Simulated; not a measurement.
# SeBr2, BLYP: a self-consistent calculation at fixed positions

Program: an electronic-structure code (development build), plane waves with its own PAW datasets. The system is an isolated atom, molecule or cluster in a periodic box.

## Input

Lengths are in Å, energies in eV and positions fractional. Keys for the starting density, mixing and convergence are left out.

```yaml
crystal:
  lattice:
    - [13.05923, 0.0, 0.0]
    - [0.0, 11.076835, 0.0]
    - [0.0, 0.0, 10.516914]
  atoms:
    - { symbol: Se, position: [0.502293533, 0.568775626, 0.454182771] }
    - { symbol: Br, position: [0.365764386, 0.431224374, 0.492952705] }
    - { symbol: Br, position: [0.634235614, 0.448664754, 0.545817229] }
kpoints:
  mp_grid: { grid: [1, 1, 1], shift: [0.0, 0.0, 0.0] }
magnetization:
  spin_polarized: false
scf:
  occupations: { method: fermi_dirac }
  lower_state_search: "off"
hamiltonian:
  pseudopotentials: { kind: paw }
  xc: blyp
basis:
  ecutwfc: 420
```

## Result

- Free energy: -11069.9164 eV per cell, -3689.9721 eV per atom (its zero depends on the PAW datasets)
- Energy extrapolated to zero smearing: -11069.9158 eV per cell
- Valence electrons: 30
- k-points at the start of the run: 1
- Spin: not polarised

Electrons near each atom are the smooth valence density's integral over a sphere (radii in Å: Se 1.40, Br 1.40). The spheres may overlap, only waves up to 11 Å⁻¹ are summed, and the values aren't ionic charges.

| Atom | Electrons |
|---|---|
| Se 1 | 14.80 |
| Br 2 | 5.97 |
| Br 3 | 5.97 |

Long-wave Fourier components of the smooth valence density, as its integral over the cell times exp(-iG·r), in electrons:

| h k l | d, Å | Re | Im |
|---|---|---|---|
| 1 0 0 | 13.059 | -24.5 | 0.22 |
| 0 1 0 | 11.077 | -26.2 | 1.59 |
| 0 0 1 | 10.517 | -27.4 | -2.77 |
| 1 1 0 | 8.447 | 20.8 | -3.54 |
| 1 -1 0 | 8.447 | 21.9 | 2.78 |
| 1 0 1 | 8.191 | 20.9 | 3.18 |
| 1 0 -1 | 8.191 | 23.8 | -3.24 |
| 0 1 1 | 7.627 | 26.0 | 0.88 |
| 0 1 -1 | 7.627 | 21.9 | -3.97 |
| 1 1 1 | 6.586 | -19.7 | 0.81 |
| 1 1 -1 | 6.586 | -18.4 | 5.51 |
| 1 -1 1 | 6.586 | -16.9 | -6.09 |
| 1 -1 -1 | 6.586 | -23.3 | 0.53 |
| 2 0 0 | 6.530 | 13.1 | -0.41 |

This state isn't known to be the ground state.
